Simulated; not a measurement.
# Ba2LaNbO6, revPBE: a self-consistent calculation at fixed positions

Program: an electronic-structure code (development build), plane waves with its own PAW datasets. The cell is strained, with displaced atoms. It was generated, and needn't be a real material.

## Input

Lengths are in Å, energies in eV and positions fractional. Keys for the starting density, mixing and convergence are left out.

```yaml
crystal:
  lattice:
    - [1.776725, 2.990292, 4.932286]
    - [1.770832, -3.078367, 4.988644]
    - [3.506839, 0.049133, -4.945947]
  atoms:
    - { symbol: Ba, position: [0.251786, 0.248282, 0.745542] }
    - { symbol: Ba, position: [0.748048, 0.756368, 0.24769] }
    - { symbol: La, position: [0.004489, 0.994883, 0.995417] }
    - { symbol: Nb, position: [0.502298, 0.502891, 0.502278] }
    - { symbol: O, position: [0.289021, 0.275646, 0.355049] }
    - { symbol: O, position: [0.716683, 0.718425, 0.644557] }
    - { symbol: O, position: [0.271958, 0.7569, 0.739591] }
    - { symbol: O, position: [0.254619, 0.720972, 0.264604] }
    - { symbol: O, position: [0.728461, 0.240285, 0.269212] }
    - { symbol: O, position: [0.757984, 0.277769, 0.726241] }
kpoints:
  mp_grid: { grid: [4, 4, 4], shift: [0.5, 0.5, 0.5] }
magnetization:
  spin_polarized: false
scf:
  occupations: { method: gaussian, width: 0.0642 }
  lower_state_search: "off"
hamiltonian:
  pseudopotentials: { kind: paw }
  xc: revpbe
basis:
  ecutwfc: 420
```

## Result

- Free energy: -26153.2914 eV per cell, -2615.3291 eV per atom (its zero depends on the PAW datasets)
- Energy extrapolated to zero smearing: -26153.2914 eV per cell
- Valence electrons: 80
- k-points at the start of the run: 32
- Spin: not polarised

Electrons near each atom are the smooth valence density's integral over a sphere (radii in Å: Ba 1.40, La 1.40, Nb 1.40, O 0.95). The spheres may overlap, only waves up to 11 Å⁻¹ are summed, and the values aren't ionic charges.

| Atom | Electrons |
|---|---|
| Ba 1 | 7.38 |
| Ba 2 | 7.37 |
| La 3 | 8.44 |
| Nb 4 | 12.34 |
| O 5 | 5.73 |
| O 6 | 5.75 |
| O 7 | 5.75 |
| O 8 | 5.73 |
| O 9 | 5.73 |
| O 10 | 5.73 |

Long-wave Fourier components of the smooth valence density, as its integral over the cell times exp(-iG·r), in electrons:

| h k l | d, Å | Re | Im |
|---|---|---|---|
| 0 1 0 | 4.986 | -5.46 | 0.34 |
| 0 0 1 | 4.967 | -11.7 | 0.31 |
| 1 1 -1 | 4.955 | -6.18 | 0.11 |
| 1 0 0 | 4.943 | -6.46 | -0.03 |
| 0 1 -1 | 4.324 | 14.0 | 1.21 |
| 1 1 0 | 4.316 | 15.4 | -0.41 |
| 1 0 -1 | 4.254 | 14.0 | -1.33 |
| 1 2 -1 | 3.062 | 9.48 | 0.14 |
| 1 0 1 | 3.048 | 12.2 | -0.10 |
| 0 1 1 | 3.042 | 11.8 | 0.43 |
| 1 -1 0 | 3.034 | 8.83 | 0.03 |
| 1 1 -2 | 3.031 | 6.55 | -0.41 |
| 2 1 -1 | 3.017 | 8.86 | -1.71 |
| 1 2 0 | 2.609 | 0.94 | 0.63 |

This state isn't known to be the ground state.
